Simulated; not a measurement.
# Br6SnBi2, r2SCAN: a self-consistent calculation at fixed positions

Program: an electronic-structure code (development build), plane waves with its own PAW datasets. The cell is a known structure type with other elements put in, then strained and with its atoms displaced. It was generated, and needn't be a real material.

## Input

Lengths are in Å, energies in eV and positions fractional. Keys for the starting density, mixing and convergence are left out.

```yaml
crystal:
  lattice:
    - [0.024155, 5.222225, 5.196359]
    - [5.140275, 0.077355, 5.143159]
    - [5.156893, 5.185643, 0.060737]
  atoms:
    - { symbol: Br, position: [0.744264, 0.248534, 0.261681] }
    - { symbol: Br, position: [0.241926, 0.766613, 0.247647] }
    - { symbol: Br, position: [0.261033, 0.738043, 0.743108] }
    - { symbol: Br, position: [0.767543, 0.258717, 0.707369] }
    - { symbol: Br, position: [0.250593, 0.257335, 0.741934] }
    - { symbol: Br, position: [0.758745, 0.726102, 0.254433] }
    - { symbol: Sn, position: [0.506082, 0.520179, 0.489146] }
    - { symbol: Bi, position: [0.239883, 0.264419, 0.247423] }
    - { symbol: Bi, position: [0.734924, 0.753736, 0.765499] }
kpoints:
  mp_grid: { grid: [3, 3, 3], shift: [0.5, 0.0, 0.5] }
magnetization:
  spin_polarized: false
scf:
  occupations: { method: fermi_dirac }
  lower_state_search: "off"
hamiltonian:
  pseudopotentials: { kind: paw }
  xc: r2scan
basis:
  ecutwfc: 500
```

## Result

- Free energy: -47618.9608 eV per cell, -5290.9956 eV per atom (its zero depends on the PAW datasets)
- Energy extrapolated to zero smearing: -47618.8524 eV per cell
- Valence electrons: 86
- k-points at the start of the run: 14
- Spin: not polarised

Electrons near each atom are the smooth valence density's integral over a sphere (radii in Å: Br 1.40, Sn 1.40, Bi 1.40). The spheres may overlap, only waves up to 11 Å⁻¹ are summed, and the values aren't ionic charges.

| Atom | Electrons |
|---|---|
| Br 1 | 6.09 |
| Br 2 | 6.07 |
| Br 3 | 6.14 |
| Br 4 | 6.14 |
| Br 5 | 6.05 |
| Br 6 | 6.19 |
| Sn 7 | 12.45 |
| Bi 8 | 12.53 |
| Bi 9 | 12.53 |

Long-wave Fourier components of the smooth valence density, as its integral over the cell times exp(-iG·r), in electrons:

| h k l | d, Å | Re | Im |
|---|---|---|---|
| 1 1 1 | 6.005 | -13.5 | 1.01 |
| 1 0 0 | 5.968 | -11.5 | 0.38 |
| 0 0 1 | 5.912 | -12.7 | -1.04 |
| 0 1 0 | 5.887 | -13.6 | 1.36 |
| 1 0 1 | 5.164 | -1.67 | -2.21 |
| 1 1 0 | 5.138 | -1.88 | -3.44 |
| 0 1 1 | 5.136 | -1.73 | 2.58 |
| 2 1 1 | 3.683 | 20.1 | -0.24 |
| 1 1 2 | 3.656 | 20.4 | -2.29 |
| 1 2 1 | 3.635 | 19.9 | -4.88 |
| 1 0 -1 | 3.630 | 19.7 | 0.29 |
| 1 -1 0 | 3.627 | 19.9 | 2.81 |
| 0 1 -1 | 3.603 | 20.1 | -0.34 |
| 2 1 2 | 3.137 | -6.89 | 0.69 |

This state isn't known to be the ground state.
